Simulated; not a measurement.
# NaYSe2, revPBE0: a self-consistent calculation at fixed positions

Program: an electronic-structure code (development build), plane waves with its own PAW datasets. The cell is a known structure type with other elements put in, at an estimated volume, with no exact symmetry. It was generated, and needn't be a real material.

## Input

Lengths are in Å, energies in eV and positions fractional. Keys for the starting density, mixing and convergence are left out.

```yaml
crystal:
  lattice:
    - [4.09683772, -0.00326917, -0.00194591]
    - [-2.05125028, 3.55831152, 0.00229472]
    - [-2.05258154, 1.18971449, 6.79587818]
  atoms:
    - { symbol: Na, position: [0.99407, 0.962685, 0.020104] }
    - { symbol: "Y", position: [0.54697, 0.440141, 0.506654] }
    - { symbol: Se, position: [0.189507, 0.727436, 0.724991] }
    - { symbol: Se, position: [0.794603, 0.232403, 0.297119] }
kpoints:
  mp_grid: { grid: [3, 3, 2], shift: [0, 0, 0] }
magnetization:
  spin_polarized: false
scf:
  occupations: { method: fermi_dirac }
hamiltonian:
  pseudopotentials: { kind: paw }
  xc: revpbe0
basis:
  ecutwfc: 420
```

## Result

The hybrid ran on the mesh above. Its free energy and density were then corrected to a 5×5×3 mesh, by adding the change that a revPBE run showed between the two meshes.

- Free energy: -16296.9199 eV per cell, -4074.2300 eV per atom (its zero depends on the PAW datasets)
- Valence electrons: 52
- k-points at the start of the run: 10
- Spin: not polarised

Electrons near each atom are the smooth valence density's integral over a sphere (radii in Å: Na 1.40, Y 1.40, Se 1.40). The spheres may overlap, only waves up to 11 Å⁻¹ are summed, and the values aren't ionic charges.

| Atom | Electrons |
|---|---|
| Na 1 | 8.22 |
| Y 2 | 8.98 |
| Se 3 | 15.26 |
| Se 4 | 15.27 |

Long-wave Fourier components of the smooth valence density, as the integral over the cell of the density times exp(-iG·r), in electrons:

| h k l | d, Å | Re | Im |
|---|---|---|---|
| 0 0 1 | 6.795 | -7.58 | -0.18 |
| 0 1 0 | 3.503 | 0.79 | -0.67 |
| 1 -1 -1 | 3.501 | -0.01 | 3.12 |
| 1 0 0 | 3.495 | 9.03 | 2.44 |
| 0 0 2 | 3.397 | -8.38 | 0.70 |
| 0 1 1 | 3.359 | -10.4 | 1.40 |
| 1 -1 0 | 3.353 | -10.9 | -3.36 |
| 1 0 -1 | 3.351 | -10.7 | -3.15 |
| 1 -1 -2 | 2.916 | 32.1 | -1.08 |
| 0 1 -1 | 2.916 | 31.4 | 8.46 |
| 1 0 1 | 2.911 | 29.5 | -2.58 |
| 0 1 2 | 2.681 | 11.2 | -1.56 |
| 1 0 -2 | 2.677 | 4.07 | 3.28 |
| 1 -1 1 | 2.677 | 12.9 | -0.48 |

This state isn't known to be the ground state.
